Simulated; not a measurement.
# S3Tl, BLYP: a self-consistent calculation at fixed positions

Program: an electronic-structure code (development build), plane waves with its own PAW datasets. The system is an isolated atom, molecule or cluster in a periodic box.

## Input

Lengths are in Å, energies in eV and positions fractional. Keys for the starting density, mixing and convergence are left out.

```yaml
crystal:
  lattice:
    - [14.71683, 0.0, 0.0]
    - [0.0, 14.701289, 0.0]
    - [0.0, 0.0, 15.012686]
  atoms:
    - { symbol: S, position: [0.544029651, 0.595474898, 0.603865664] }
    - { symbol: S, position: [0.404097933, 0.404525102, 0.544061503] }
    - { symbol: S, position: [0.583983251, 0.478509002, 0.396134336] }
    - { symbol: Tl, position: [0.595902067, 0.412713216, 0.574152028] }
kpoints:
  mp_grid: { grid: [1, 1, 1], shift: [0.0, 0.0, 0.0] }
magnetization:
  spin_polarized: true
scf:
  occupations: { method: gaussian, width: 0.0215 }
hamiltonian:
  pseudopotentials: { kind: paw }
  xc: blyp
basis:
  ecutwfc: 420
```

## Result

- Free energy: -14186.8846 eV per cell, -3546.7212 eV per atom (its zero depends on the PAW datasets)
- Energy extrapolated to zero smearing: -14186.8846 eV per cell
- Valence electrons: 31
- k-points at the start of the run: 1
- Spin: collinear
- Total spin moment of the cell: about 5.0 μB

Electrons near each atom are the smooth valence density's integral over a sphere (radii in Å: S 1.32, Tl 1.40). The spheres may overlap, only waves up to 11 Å⁻¹ are summed, and the values aren't ionic charges. The spin moments are the program's own, from other spheres that don't overlap.

| Atom | Electrons | Spin moment, μB |
|---|---|---|
| S 1 | 4.81 | 1.24 |
| S 2 | 4.80 | 1.27 |
| S 3 | 4.81 | 1.24 |
| Tl 4 | 11.15 | 0.09 |

Long-wave Fourier components of the smooth valence density, as its integral over the cell times exp(-iG·r), in electrons:

| h k l | d, Å | Re | Im |
|---|---|---|---|
| 0 0 1 | 15.013 | -26.0 | 7.16 |
| 1 0 0 | 14.717 | -25.7 | 8.21 |
| 0 1 0 | 14.701 | -26.0 | -7.22 |
| 1 0 1 | 10.509 | 20.1 | -12.5 |
| 1 0 -1 | 10.509 | 22.9 | -0.43 |
| 0 1 1 | 10.504 | 23.1 | 1.42 |
| 0 1 -1 | 10.504 | 20.5 | 12.0 |
| 1 1 0 | 10.401 | 22.8 | -1.88 |
| 1 -1 0 | 10.401 | 20.3 | -12.6 |
| 1 1 1 | 8.550 | -18.9 | 5.48 |
| 1 1 -1 | 8.550 | -19.2 | -4.17 |
| 1 -1 1 | 8.550 | -15.3 | 15.0 |
| 1 -1 -1 | 8.550 | -18.7 | 6.64 |
| 0 0 2 | 7.506 | 14.0 | -11.9 |

This state isn't known to be the ground state.
